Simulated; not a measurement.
# IrCd2Pr3O6, a composed functional: a self-consistent calculation at fixed positions

Program: an electronic-structure code (development build), plane waves with its own PAW datasets. The cell is disordered. It was generated, and needn't be a real material.

## Input

Lengths are in Å, energies in eV and positions fractional. Keys for the starting density, mixing and convergence are left out.

```yaml
crystal:
  lattice:
    - [6.821706, 1.408411, -0.347931]
    - [0.334049, 4.600865, -0.463206]
    - [0.200558, 0.618513, 6.245968]
  atoms:
    - { symbol: Ir, position: [0.898135, 0.417974, 0.652261] }
    - { symbol: Cd, position: [0.501425, 0.502761, 0.613588] }
    - { symbol: Cd, position: [0.320555, 0.919607, 0.06851] }
    - { symbol: Pr, position: [0.928044, 0.925, 0.931307] }
    - { symbol: Pr, position: [0.693085, 0.934293, 0.3968] }
    - { symbol: Pr, position: [0.172262, 0.482362, 0.315434] }
    - { symbol: O, position: [0.587975, 0.97769, 0.013309] }
    - { symbol: O, position: [0.202013, 0.105481, 0.751192] }
    - { symbol: O, position: [0.650649, 0.724855, 0.815263] }
    - { symbol: O, position: [0.195343, 0.61814, 0.701898] }
    - { symbol: O, position: [0.626289, 0.332462, 0.105716] }
    - { symbol: O, position: [0.320546, 0.943382, 0.433938] }
kpoints:
  mp_grid: { grid: [3, 4, 3], shift: [0.0, 0.0, 0.5] }
magnetization:
  spin_polarized: false
scf:
  occupations: { method: fermi_dirac }
  lower_state_search: standard
hamiltonian:
  pseudopotentials: { kind: paw }
  xc: { exchange: r2scan, correlation: pbe }
basis:
  ecutwfc: 500
```

## Result

- Free energy: -52725.3919 eV per cell, -4393.7827 eV per atom (its zero depends on the PAW datasets)
- Energy extrapolated to zero smearing: -52725.0033 eV per cell
- Valence electrons: 132
- k-points at the start of the run: 19
- Spin: not polarised

Electrons near each atom are the smooth valence density's integral over a sphere (radii in Å: Ir 1.40, Cd 1.40, Pr 1.40, O 0.95). The spheres may overlap, only waves up to 11 Å⁻¹ are summed, and the values aren't ionic charges.

| Atom | Electrons |
|---|---|
| Ir 1 | 15.96 |
| Cd 2 | 19.00 |
| Cd 3 | 19.06 |
| Pr 4 | 10.51 |
| Pr 5 | 10.43 |
| Pr 6 | 10.46 |
| O 7 | 5.65 |
| O 8 | 5.48 |
| O 9 | 5.66 |
| O 10 | 5.57 |
| O 11 | 5.47 |
| O 12 | 5.57 |

Long-wave Fourier components of the smooth valence density, as its integral over the cell times exp(-iG·r), in electrons:

| h k l | d, Å | Re | Im |
|---|---|---|---|
| 1 0 0 | 6.704 | -14.0 | -6.34 |
| 0 0 1 | 6.280 | -3.49 | 15.1 |
| 1 0 1 | 4.586 | -9.28 | 1.38 |
| 1 0 -1 | 4.580 | 10.5 | -11.3 |
| 0 1 0 | 4.456 | 0.39 | 11.5 |
| 1 1 0 | 4.298 | 3.17 | -14.8 |
| 0 1 1 | 3.635 | 32.9 | -12.1 |
| 0 1 -1 | 3.634 | 31.2 | 27.0 |
| 1 1 1 | 3.549 | 10.1 | 4.59 |
| 1 1 -1 | 3.545 | -11.6 | -11.7 |
| 2 0 0 | 3.352 | -6.39 | 1.35 |
| 1 -1 0 | 3.313 | -8.23 | -1.18 |
| 0 0 2 | 3.140 | 6.20 | -20.4 |
| 2 1 0 | 3.125 | -23.7 | 1.43 |

This state isn't known to be the ground state.
